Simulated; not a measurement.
# Er4In2Sn4, PBE: a self-consistent calculation at fixed positions

Program: an electronic-structure code (development build), plane waves with its own PAW datasets. The cell is a known structure type with other elements put in, at an estimated volume. It was generated, and needn't be a real material.

## Input

Lengths are in Å, energies in eV and positions fractional. Keys for the starting density, mixing and convergence are left out.

```yaml
crystal:
  lattice:
    - [7.49038697, 0.0, 0.0]
    - [0.0, 7.49038697, 0.0]
    - [0.0, 0.0, 4.31661158]
  atoms:
    - { symbol: Er, position: [0.17858, 0.67858, 0.5], spin: 3.0 }
    - { symbol: Er, position: [0.32142, 0.17858, 0.5], spin: 3.0 }
    - { symbol: Er, position: [0.82142, 0.32142, 0.5], spin: 3.0 }
    - { symbol: Er, position: [0.67858, 0.82142, 0.5], spin: 3.0 }
    - { symbol: In, position: [0.0, 0.0, 0.0] }
    - { symbol: In, position: [0.5, 0.5, 0.0] }
    - { symbol: Sn, position: [0.37909, 0.87909, 0.0] }
    - { symbol: Sn, position: [0.12091, 0.37909, 0.0] }
    - { symbol: Sn, position: [0.62091, 0.12091, 0.0] }
    - { symbol: Sn, position: [0.87909, 0.62091, 0.0] }
kpoints:
  mp_grid: { grid: [3, 3, 4], shift: [0.5, 0.5, 0.0] }
magnetization:
  spin_polarized: true
scf:
  occupations: { method: fermi_dirac, width: 0.0505 }
hamiltonian:
  pseudopotentials: { kind: paw }
  xc: pbe
basis:
  ecutwfc: 420
```

## Result

- Free energy: -83645.5457 eV per cell, -8364.5546 eV per atom (its zero depends on the PAW datasets)
- Energy extrapolated to zero smearing: -83645.4421 eV per cell
- Valence electrons: 170
- k-points at the start of the run: 19 (the crystal's symmetry wasn't imposed)
- Spin: collinear
- Total spin moment of the cell: about 10.3 μB

Electrons near each atom are the smooth valence density's integral over a sphere (radii in Å: Er 1.40, In 1.40, Sn 1.40). The spheres may overlap, only waves up to 11 Å⁻¹ are summed, and the values aren't ionic charges. The spin moments are the program's own, from other spheres that don't overlap.

| Atom | Electrons | Spin moment, μB |
|---|---|---|
| Er 1 | 19.97 | 2.56 |
| Er 2 | 19.97 | 2.56 |
| Er 3 | 19.97 | 2.56 |
| Er 4 | 19.97 | 2.56 |
| In 5 | 11.48 | -0.01 |
| In 6 | 11.48 | -0.01 |
| Sn 7 | 12.58 | 0.00 |
| Sn 8 | 12.58 | 0.00 |
| Sn 9 | 12.58 | 0.00 |
| Sn 10 | 12.58 | 0.00 |

Long-wave Fourier components of the smooth valence density, as its integral over the cell times exp(-iG·r), in electrons:

| h k l | d, Å | Re | Im |
|---|---|---|---|
| 1 1 0 | 5.296 | -17.0 | 0.00 |
| 1 -1 0 | 5.296 | -17.0 | 0.00 |
| 0 0 1 | 4.317 | -8.58 | 0.00 |
| 0 2 0 | 3.745 | -21.0 | 0.00 |
| 2 0 0 | 3.745 | -21.0 | 0.00 |
| 1 2 0 | 3.350 | -18.8 | 0.00 |
| 1 -2 0 | 3.350 | 18.8 | 0.00 |
| 2 1 0 | 3.350 | 18.8 | 0.00 |
| 2 -1 0 | 3.350 | -18.8 | 0.00 |
| 1 1 1 | 3.346 | 9.39 | 0.00 |
| 1 1 -1 | 3.346 | 9.39 | 0.00 |
| 1 -1 1 | 3.346 | 9.39 | 0.00 |
| 1 -1 -1 | 3.346 | 9.39 | 0.00 |
| 0 2 1 | 2.829 | 50.5 | 0.00 |

This state isn't known to be the ground state. An open f shell has many self-consistent states, and a run often ends in a higher one.
